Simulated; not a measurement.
# Cr4O6, PBE: a self-consistent calculation at fixed positions

Program: an electronic-structure code (development build), plane waves with its own PAW datasets. The cell is strained, with displaced atoms. It was generated, and needn't be a real material.

## Input

Lengths are in Å, energies in eV and positions fractional. Keys for the starting density, mixing and convergence are left out.

```yaml
crystal:
  lattice:
    - [5.18901777, -0.03546134, 0.00123305]
    - [2.9472463, 4.24992252, -0.00666056]
    - [2.96664685, 1.52933264, 4.04220304]
  atoms:
    - { symbol: Cr, position: [0.09071706, 0.10180099, 0.11221083] }
    - { symbol: Cr, position: [0.40481912, 0.40677199, 0.38478251] }
    - { symbol: Cr, position: [0.88674905, 0.89790038, 0.90785714] }
    - { symbol: Cr, position: [0.6044789, 0.60459537, 0.59563894] }
    - { symbol: O, position: [0.6969979, 0.78142876, 0.26133239] }
    - { symbol: O, position: [0.24339104, 0.6912394, 0.81265235] }
    - { symbol: O, position: [0.82150016, 0.23904231, 0.69839484] }
    - { symbol: O, position: [0.3225456, 0.19867733, 0.73226101] }
    - { symbol: O, position: [0.74975351, 0.30832318, 0.18727625] }
    - { symbol: O, position: [0.19612848, 0.73833465, 0.32168373] }
kpoints:
  mp_grid: { grid: [5, 5, 5], shift: [0.5, 0.5, 0.0] }
magnetization:
  spin_polarized: false
scf:
  occupations: { method: fermi_dirac }
  lower_state_search: "off"
hamiltonian:
  pseudopotentials: { kind: paw }
  xc: pbe
basis:
  ecutwfc: 420
```

## Result

- Free energy: -16884.3588 eV per cell, -1688.4359 eV per atom (its zero depends on the PAW datasets)
- Energy extrapolated to zero smearing: -16884.2630 eV per cell
- Valence electrons: 92
- k-points at the start of the run: 63
- Spin: not polarised

Electrons near each atom are the smooth valence density's integral over a sphere (radii in Å: Cr 1.40, O 0.95). The spheres may overlap, only waves up to 11 Å⁻¹ are summed, and the values aren't ionic charges.

| Atom | Electrons |
|---|---|
| Cr 1 | 18.43 |
| Cr 2 | 19.83 |
| Cr 3 | 19.25 |
| Cr 4 | 19.07 |
| O 5 | 6.87 |
| O 6 | 6.50 |
| O 7 | 6.60 |
| O 8 | 6.37 |
| O 9 | 6.86 |
| O 10 | 6.76 |

Long-wave Fourier components of the smooth valence density, as its integral over the cell times exp(-iG·r), in electrons:

| h k l | d, Å | Re | Im |
|---|---|---|---|
| 1 1 1 | 4.378 | -0.54 | -0.10 |
| 0 0 1 | 4.044 | -0.59 | -1.90 |
| 1 0 0 | 3.994 | 0.00 | 1.73 |
| 0 1 0 | 3.990 | -1.29 | 0.78 |
| 1 0 1 | 3.558 | 20.4 | 1.16 |
| 0 1 1 | 3.540 | 20.2 | 0.61 |
| 1 1 0 | 3.535 | 20.8 | 0.34 |
| 1 1 2 | 2.612 | -35.3 | 0.93 |
| 2 1 1 | 2.582 | -34.5 | 0.74 |
| 1 2 1 | 2.574 | -35.1 | -0.24 |
| 0 1 -1 | 2.439 | 23.6 | -1.79 |
| 1 0 -1 | 2.435 | 24.2 | 1.14 |
| 1 -1 0 | 2.418 | 24.4 | 1.22 |
| 2 1 2 | 2.239 | 0.14 | 0.38 |

This state isn't known to be the ground state.
